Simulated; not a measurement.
# Th2Br8, PBE: a self-consistent calculation at fixed positions

Program: an electronic-structure code (development build), plane waves with its own PAW datasets. The cell is disordered. It was generated, and needn't be a real material.

## Input

Lengths are in Å, energies in eV and positions fractional. Keys for the starting density, mixing and convergence are left out.

```yaml
crystal:
  lattice:
    - [6.853969, 0.416347, 1.664357]
    - [-0.537426, 7.395023, -0.27649]
    - [1.307852, -0.565201, 7.105163]
  atoms:
    - { symbol: Th, position: [0.197177, 0.081052, 0.80165] }
    - { symbol: Th, position: [0.807064, 0.972484, 0.382607] }
    - { symbol: Br, position: [0.347931, 0.031268, 0.261607] }
    - { symbol: Br, position: [0.09333, 0.378612, 0.37843] }
    - { symbol: Br, position: [0.41321, 0.632216, 0.576303] }
    - { symbol: Br, position: [0.682059, 0.298145, 0.114028] }
    - { symbol: Br, position: [0.983858, 0.519846, 0.816231] }
    - { symbol: Br, position: [0.725388, 0.853183, 0.872228] }
    - { symbol: Br, position: [0.604858, 0.390698, 0.75935] }
    - { symbol: Br, position: [0.421513, 0.627801, 0.159793] }
kpoints:
  mp_grid: { grid: [3, 3, 3], shift: [0.0, 0.5, 0.5] }
magnetization:
  spin_polarized: false
scf:
  occupations: { method: fermi_dirac }
  lower_state_search: "off"
hamiltonian:
  pseudopotentials: { kind: paw }
  xc: pbe
basis:
  ecutwfc: 420
```

## Result

- Free energy: -48732.5894 eV per cell, -4873.2589 eV per atom (its zero depends on the PAW datasets)
- Energy extrapolated to zero smearing: -48732.3785 eV per cell
- Valence electrons: 80
- k-points at the start of the run: 14
- Spin: not polarised

Electrons near each atom are the smooth valence density's integral over a sphere (radii in Å: Th 1.40, Br 1.40). The spheres may overlap, only waves up to 11 Å⁻¹ are summed, and the values aren't ionic charges.

| Atom | Electrons |
|---|---|
| Th 1 | 8.28 |
| Th 2 | 8.29 |
| Br 3 | 5.95 |
| Br 4 | 5.95 |
| Br 5 | 5.93 |
| Br 6 | 5.95 |
| Br 7 | 5.97 |
| Br 8 | 5.96 |
| Br 9 | 5.93 |
| Br 10 | 5.95 |

Long-wave Fourier components of the smooth valence density, as its integral over the cell times exp(-iG·r), in electrons:

| h k l | d, Å | Re | Im |
|---|---|---|---|
| 0 1 0 | 7.355 | 1.68 | -3.64 |
| 0 0 1 | 6.581 | 0.75 | 1.88 |
| 1 0 0 | 6.467 | -4.76 | 1.42 |
| 1 0 1 | 5.966 | -2.56 | 7.65 |
| 0 1 -1 | 5.256 | 0.27 | 3.65 |
| 1 1 0 | 4.941 | 1.78 | -4.08 |
| 1 -1 1 | 4.843 | 8.01 | -5.41 |
| 1 -1 0 | 4.777 | 3.73 | 5.88 |
| 0 1 1 | 4.615 | -2.51 | -6.30 |
| 1 1 1 | 4.448 | 4.27 | -6.20 |
| 1 0 -1 | 3.895 | -1.51 | 0.29 |
| 0 2 0 | 3.678 | 11.3 | 0.67 |
| 1 1 -1 | 3.590 | -3.07 | -0.08 |
| 1 0 2 | 3.570 | -2.36 | 19.1 |

This state isn't known to be the ground state.
